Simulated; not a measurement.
# Sb2O6Pt, r2SCAN: a self-consistent calculation at fixed positions

Program: an electronic-structure code (development build), plane waves with its own PAW datasets. The cell is a known structure type with other elements put in, at an estimated volume. It was generated, and needn't be a real material.

## Input

Lengths are in Å, energies in eV and positions fractional. Keys for the starting density, mixing and convergence are left out.

```yaml
crystal:
  lattice:
    - [2.536916, 4.394066, 0.0]
    - [-2.536916, 4.394066, 0.0]
    - [0.0, 0.0, 5.147575]
  atoms:
    - { symbol: Sb, position: [0.6667, 0.6666, 0.5] }
    - { symbol: O, position: [0.38, 0.62, 0.29] }
    - { symbol: O, position: [0.0, 0.38, 0.29] }
    - { symbol: O, position: [0.62, 0.0, 0.29] }
    - { symbol: O, position: [0.0, 0.62, 0.71] }
    - { symbol: O, position: [0.62, 0.38, 0.71] }
    - { symbol: O, position: [0.38, 0.0, 0.71] }
    - { symbol: Pt, position: [0.0, 0.0, 0.0] }
    - { symbol: Sb, position: [0.3333, 0.3334, 0.5] }
kpoints:
  mp_grid: { grid: [4, 4, 4], shift: [0.0, 0.0, 0.0] }
magnetization:
  spin_polarized: false
scf:
  occupations: { method: fermi_dirac, width: 0.0752 }
  lower_state_search: "off"
hamiltonian:
  pseudopotentials: { kind: paw }
  xc: r2scan
basis:
  ecutwfc: 500
```

## Result

- Free energy: -28938.4360 eV per cell, -3215.3818 eV per atom (its zero depends on the PAW datasets)
- Energy extrapolated to zero smearing: -28938.3821 eV per cell
- Valence electrons: 84
- k-points at the start of the run: 24
- Spin: not polarised

Electrons near each atom are the smooth valence density's integral over a sphere (radii in Å: Sb 1.40, O 0.95, Pt 1.40). The spheres may overlap, only waves up to 11 Å⁻¹ are summed, and the values aren't ionic charges.

| Atom | Electrons |
|---|---|
| Sb 1 | 14.57 |
| O 2 | 5.85 |
| O 3 | 5.85 |
| O 4 | 5.85 |
| O 5 | 5.85 |
| O 6 | 5.85 |
| O 7 | 5.85 |
| Pt 8 | 16.33 |
| Sb 9 | 14.57 |

Long-wave Fourier components of the smooth valence density, as its integral over the cell times exp(-iG·r), in electrons:

| h k l | d, Å | Re | Im |
|---|---|---|---|
| 0 0 1 | 5.148 | -17.0 | 0.00 |
| 0 1 0 | 4.394 | -2.03 | 0.00 |
| 1 1 0 | 4.394 | -2.02 | 0.00 |
| 1 0 0 | 4.394 | -2.02 | 0.00 |
| 0 1 1 | 3.342 | 22.2 | 0.00 |
| 0 1 -1 | 3.342 | 22.2 | 0.00 |
| 1 0 1 | 3.342 | 22.2 | 0.00 |
| 1 0 -1 | 3.342 | 22.2 | 0.00 |
| 1 1 1 | 3.342 | 22.2 | 0.00 |
| 1 1 -1 | 3.342 | 22.2 | 0.00 |
| 0 0 2 | 2.574 | 3.75 | 0.00 |
| 1 2 0 | 2.537 | 13.1 | 0.00 |
| 1 -1 0 | 2.537 | 13.1 | 0.00 |
| 2 1 0 | 2.537 | 13.1 | 0.00 |

This state isn't known to be the ground state.
